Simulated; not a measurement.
# AgCsRb2F6, a composed functional: a self-consistent calculation at fixed positions

Program: an electronic-structure code (development build), plane waves with its own PAW datasets. The cell is a known structure type with other elements put in, at an estimated volume. It was generated, and needn't be a real material.

## Input

Lengths are in Å, energies in eV and positions fractional. Keys for the starting density, mixing and convergence are left out.

```yaml
crystal:
  lattice:
    - [0.0, 4.502345, 4.502345]
    - [4.502345, 0.0, 4.502345]
    - [4.502345, 4.502345, 0.0]
  atoms:
    - { symbol: Ag, position: [0.0, 0.0, 0.0] }
    - { symbol: Cs, position: [0.5, 0.5, 0.5] }
    - { symbol: Rb, position: [0.25, 0.25, 0.25] }
    - { symbol: Rb, position: [0.75, 0.75, 0.75] }
    - { symbol: F, position: [0.773, 0.227, 0.227] }
    - { symbol: F, position: [0.227, 0.773, 0.227] }
    - { symbol: F, position: [0.227, 0.773, 0.773] }
    - { symbol: F, position: [0.773, 0.227, 0.773] }
    - { symbol: F, position: [0.227, 0.227, 0.773] }
    - { symbol: F, position: [0.773, 0.773, 0.227] }
kpoints:
  mp_grid: { grid: [4, 4, 4], shift: [0.0, 0.0, 0.0] }
magnetization:
  spin_polarized: false
scf:
  occupations: { method: fermi_dirac }
  lower_state_search: "off"
hamiltonian:
  pseudopotentials: { kind: paw }
  xc: { exchange: r2scan, correlation: pbesol }
basis:
  ecutwfc: 500
```

## Result

- Free energy: -24749.2320 eV per cell, -2474.9232 eV per atom (its zero depends on the PAW datasets)
- Energy extrapolated to zero smearing: -24749.1341 eV per cell
- Valence electrons: 88
- k-points at the start of the run: 8
- Spin: not polarised

Electrons near each atom are the smooth valence density's integral over a sphere (radii in Å: Ag 1.40, Cs 1.40, Rb 1.40, F 0.96). The spheres may overlap, only waves up to 11 Å⁻¹ are summed, and the values aren't ionic charges.

| Atom | Electrons |
|---|---|
| Ag 1 | 18.36 |
| Cs 2 | 6.87 |
| Rb 3 | 7.45 |
| Rb 4 | 7.45 |
| F 5 | 6.73 |
| F 6 | 6.73 |
| F 7 | 6.73 |
| F 8 | 6.73 |
| F 9 | 6.73 |
| F 10 | 6.73 |

Long-wave Fourier components of the smooth valence density, as its integral over the cell times exp(-iG·r), in electrons:

| h k l | d, Å | Re | Im |
|---|---|---|---|
| 0 0 1 | 5.199 | 15.7 | 0.00 |
| 0 1 0 | 5.199 | 15.7 | 0.00 |
| 1 0 0 | 5.199 | 15.7 | 0.00 |
| 1 1 1 | 5.199 | 15.7 | 0.00 |
| 0 1 1 | 4.502 | 22.0 | 0.00 |
| 1 0 1 | 4.502 | 22.0 | 0.00 |
| 1 1 0 | 4.502 | 22.0 | 0.00 |
| 0 1 -1 | 3.184 | 14.8 | 0.00 |
| 1 0 -1 | 3.184 | 14.8 | 0.00 |
| 1 1 2 | 3.184 | 14.8 | 0.00 |
| 1 2 1 | 3.184 | 14.8 | 0.00 |
| 1 -1 0 | 3.184 | 14.8 | 0.00 |
| 2 1 1 | 3.184 | 14.8 | 0.00 |
| 0 1 2 | 2.715 | 7.80 | 0.00 |

This state isn't known to be the ground state.
